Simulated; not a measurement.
# Ta8Al2C6, r2SCAN: a self-consistent calculation at fixed positions

Program: an electronic-structure code (development build), plane waves with its own PAW datasets. The cell is disordered. It was generated, and needn't be a real material.

## Input

Lengths are in Å, energies in eV and positions fractional. Keys for the starting density, mixing and convergence are left out.

```yaml
crystal:
  lattice:
    - [5.594941, 1.109132, -0.580811]
    - [0.241947, 5.875904, -0.26681]
    - [-0.219192, -0.483245, 6.592695]
  atoms:
    - { symbol: Ta, position: [0.5793, 0.007341, 0.521785] }
    - { symbol: Ta, position: [0.757208, 0.337972, 0.826056] }
    - { symbol: Ta, position: [0.901345, 0.817956, 0.848116] }
    - { symbol: Ta, position: [0.433223, 0.422778, 0.332119] }
    - { symbol: Ta, position: [0.239224, 0.07328, 0.022364] }
    - { symbol: Ta, position: [0.112949, 0.24347, 0.567826] }
    - { symbol: Ta, position: [0.023828, 0.817918, 0.38253] }
    - { symbol: Ta, position: [0.371337, 0.70411, 0.71542] }
    - { symbol: Al, position: [0.765262, 0.583298, 0.535263] }
    - { symbol: Al, position: [0.002133, 0.420644, 0.213197] }
    - { symbol: C, position: [0.825006, 0.044305, 0.137045] }
    - { symbol: C, position: [0.679398, 0.60276, 0.133256] }
    - { symbol: C, position: [0.380958, 0.717008, 0.133268] }
    - { symbol: C, position: [0.196123, 0.549659, 0.003018] }
    - { symbol: C, position: [0.366236, 0.323337, 0.844772] }
    - { symbol: C, position: [0.564273, 0.22206, 0.047821] }
kpoints:
  mp_grid: { grid: [3, 3, 3], shift: [0.5, 0.0, 0.0] }
magnetization:
  spin_polarized: false
scf:
  occupations: { method: cold, width: 0.091 }
  lower_state_search: "off"
hamiltonian:
  pseudopotentials: { kind: paw }
  xc: r2scan
basis:
  ecutwfc: 500
```

## Result

- Free energy: -82130.2212 eV per cell, -5133.1388 eV per atom (its zero depends on the PAW datasets)
- Energy extrapolated to zero smearing: -82130.2213 eV per cell
- Valence electrons: 134
- k-points at the start of the run: 14
- Spin: not polarised

Electrons near each atom are the smooth valence density's integral over a sphere (radii in Å: Ta 1.40, Al 1.40, C 1.06). The spheres may overlap, only waves up to 11 Å⁻¹ are summed, and the values aren't ionic charges.

| Atom | Electrons |
|---|---|
| Ta 1 | 11.40 |
| Ta 2 | 11.52 |
| Ta 3 | 11.42 |
| Ta 4 | 11.59 |
| Ta 5 | 11.46 |
| Ta 6 | 11.42 |
| Ta 7 | 11.42 |
| Ta 8 | 11.36 |
| Al 9 | 3.21 |
| Al 10 | 3.18 |
| C 11 | 3.72 |
| C 12 | 3.72 |
| C 13 | 3.91 |
| C 14 | 3.86 |
| C 15 | 3.93 |
| C 16 | 4.02 |

Long-wave Fourier components of the smooth valence density, as the integral over the cell of the density times exp(-iG·r), in electrons:

| h k l | d, Å | Re | Im |
|---|---|---|---|
| 0 0 1 | 6.516 | -0.46 | 9.46 |
| 0 1 0 | 5.696 | 3.52 | -1.12 |
| 1 0 0 | 5.526 | -2.47 | -7.78 |
| 1 1 0 | 4.503 | 9.05 | 8.19 |
| 1 0 -1 | 4.497 | 6.90 | -1.07 |
| 0 1 -1 | 4.488 | -2.06 | -2.76 |
| 0 1 1 | 4.113 | -1.61 | -0.83 |
| 1 1 -1 | 4.040 | -3.42 | -4.08 |
| 1 0 1 | 3.979 | -3.55 | 3.99 |
| 1 -1 0 | 3.585 | 9.05 | -4.24 |
| 1 1 1 | 3.441 | 14.1 | -5.65 |
| 0 0 2 | 3.258 | 5.23 | 6.07 |
| 1 -1 -1 | 3.174 | 6.26 | -2.21 |
| 1 -1 1 | 3.109 | -4.24 | -19.3 |

This state isn't known to be the ground state.
